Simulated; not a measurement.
# Cr2F8Sr2, r2SCAN: a self-consistent calculation at fixed positions

Program: an electronic-structure code (development build), plane waves with its own PAW datasets. The cell is strained, with displaced atoms. It was generated, and needn't be a real material.

## Input

Lengths are in Å, energies in eV and positions fractional. Keys for the starting density, mixing and convergence are left out.

```yaml
crystal:
  lattice:
    - [-0.033247, 5.785651, 0.053465]
    - [5.748139, -0.033247, -0.104103]
    - [2.95764, 2.824744, -5.62533]
  atoms:
    - { symbol: Cr, position: [0.508897, 0.00068, 0.001606] }
    - { symbol: Cr, position: [0.999214, 0.496563, 0.003715] }
    - { symbol: F, position: [0.804672, 0.308143, 0.75171] }
    - { symbol: F, position: [0.301771, 0.447172, 0.74992] }
    - { symbol: F, position: [0.443679, 0.935521, 0.74831] }
    - { symbol: F, position: [0.955337, 0.804999, 0.746955] }
    - { symbol: F, position: [0.687966, 0.557216, 0.242479] }
    - { symbol: F, position: [0.195573, 0.694533, 0.247338] }
    - { symbol: F, position: [0.051412, 0.192756, 0.253699] }
    - { symbol: F, position: [0.565646, 0.047345, 0.244323] }
    - { symbol: Sr, position: [0.259692, 0.251116, 0.494138] }
    - { symbol: Sr, position: [0.757475, 0.738245, 0.499694] }
kpoints:
  mp_grid: { grid: [4, 4, 3], shift: [0.5, 0.0, 0.5] }
magnetization:
  spin_polarized: false
scf:
  occupations: { method: fermi_dirac }
  lower_state_search: "off"
hamiltonian:
  pseudopotentials: { kind: paw }
  xc: r2scan
basis:
  ecutwfc: 500
```

## Result

- Free energy: -20364.6934 eV per cell, -1697.0578 eV per atom (its zero depends on the PAW datasets)
- Energy extrapolated to zero smearing: -20364.6449 eV per cell
- Valence electrons: 104
- k-points at the start of the run: 24
- Spin: not polarised

Electrons near each atom are the smooth valence density's integral over a sphere (radii in Å: Cr 1.40, F 0.96, Sr 1.40). The spheres may overlap, only waves up to 11 Å⁻¹ are summed, and the values aren't ionic charges.

| Atom | Electrons |
|---|---|
| Cr 1 | 13.17 |
| Cr 2 | 13.14 |
| F 3 | 6.75 |
| F 4 | 6.73 |
| F 5 | 6.72 |
| F 6 | 6.74 |
| F 7 | 6.74 |
| F 8 | 6.74 |
| F 9 | 6.75 |
| F 10 | 6.75 |
| Sr 11 | 8.00 |
| Sr 12 | 8.01 |

Long-wave Fourier components of the smooth valence density, as its integral over the cell times exp(-iG·r), in electrons:

| h k l | d, Å | Re | Im |
|---|---|---|---|
| 0 0 1 | 5.597 | 9.46 | -0.65 |
| 0 1 1 | 5.187 | -0.05 | -0.55 |
| 1 0 0 | 5.177 | 0.08 | 0.64 |
| 1 0 1 | 5.101 | 0.34 | 1.27 |
| 0 1 0 | 5.038 | -0.66 | 0.61 |
| 1 -1 0 | 4.099 | -18.5 | 0.76 |
| 1 1 1 | 4.054 | -17.7 | 0.71 |
| 1 -1 -1 | 3.369 | -31.5 | 1.97 |
| 1 1 2 | 3.303 | -30.6 | 1.41 |
| 1 1 0 | 3.264 | -28.7 | 0.24 |
| 1 -1 1 | 3.248 | -28.9 | 0.78 |
| 0 1 2 | 3.182 | 0.89 | -0.75 |
| 1 0 -1 | 3.162 | -0.97 | 0.75 |
| 1 0 2 | 3.110 | 0.57 | 1.12 |

This state isn't known to be the ground state.
